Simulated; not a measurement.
# CoO, PBE0: a self-consistent calculation at fixed positions

Program: an electronic-structure code (development build), plane waves with its own PAW datasets. The cell is a known structure type with other elements put in, at an estimated volume. It was generated, and needn't be a real material.

## Input

Lengths are in Å, energies in eV and positions fractional. Keys for the starting density, mixing and convergence are left out.

```yaml
crystal:
  lattice:
    - [0.0, 2.106135, 2.106135]
    - [2.106135, 0.0, 2.106135]
    - [2.106135, 2.106135, 0.0]
  atoms:
    - { symbol: Co, position: [0.0, 0.0, 0.0], spin: 3.0 }
    - { symbol: O, position: [0.5, 0.5, 0.5] }
kpoints:
  mp_grid: { grid: [7, 7, 7], shift: [0, 0, 0] }
magnetization:
  spin_polarized: true
scf:
  occupations: { method: fermi_dirac, width: 0.0272 }
hamiltonian:
  pseudopotentials: { kind: paw }
  xc: pbe0
basis:
  ecutwfc: 420
```

## Result

- Free energy: -5691.9805 eV per cell, -2845.9903 eV per atom (its zero depends on the PAW datasets)
- Energy extrapolated to zero smearing: -5691.9805 eV per cell
- Valence electrons: 23
- k-points at the start of the run: 20
- Spin: collinear
- Total spin moment of the cell: about 3.0 μB

Electrons near each atom are the smooth valence density's integral over a sphere (radii in Å: Co 1.39, O 0.95). The spheres may overlap, only waves up to 11 Å⁻¹ are summed, and the values aren't ionic charges. The spin moments are the program's own, from other spheres that don't overlap.

| Atom | Electrons | Spin moment, μB |
|---|---|---|
| Co 1 | 16.52 | 2.64 |
| O 2 | 5.78 | 0.23 |

Long-wave Fourier components of the smooth valence density, as its integral over the cell times exp(-iG·r), in electrons:

| h k l | d, Å | Re | Im |
|---|---|---|---|
| 0 0 1 | 2.432 | 7.25 | 0.00 |
| 0 1 0 | 2.432 | 7.25 | 0.00 |
| 1 0 0 | 2.432 | 7.30 | 0.00 |
| 1 1 1 | 2.432 | 7.25 | 0.00 |
| 0 1 1 | 2.106 | 13.3 | 0.00 |
| 1 0 1 | 2.106 | 13.3 | 0.00 |
| 1 1 0 | 2.106 | 13.3 | 0.00 |
| 0 1 -1 | 1.489 | 8.78 | 0.00 |
| 1 0 -1 | 1.489 | 8.95 | 0.00 |
| 1 1 2 | 1.489 | 8.78 | 0.00 |
| 1 -1 0 | 1.489 | 8.95 | 0.00 |
| 1 2 1 | 1.489 | 8.78 | 0.00 |
| 2 1 1 | 1.489 | 8.95 | 0.00 |
| 0 1 2 | 1.270 | 4.53 | 0.00 |

This state isn't known to be the ground state. A hybrid can settle in a wrong state on a partly filled d or f shell, so these values are doubtful.
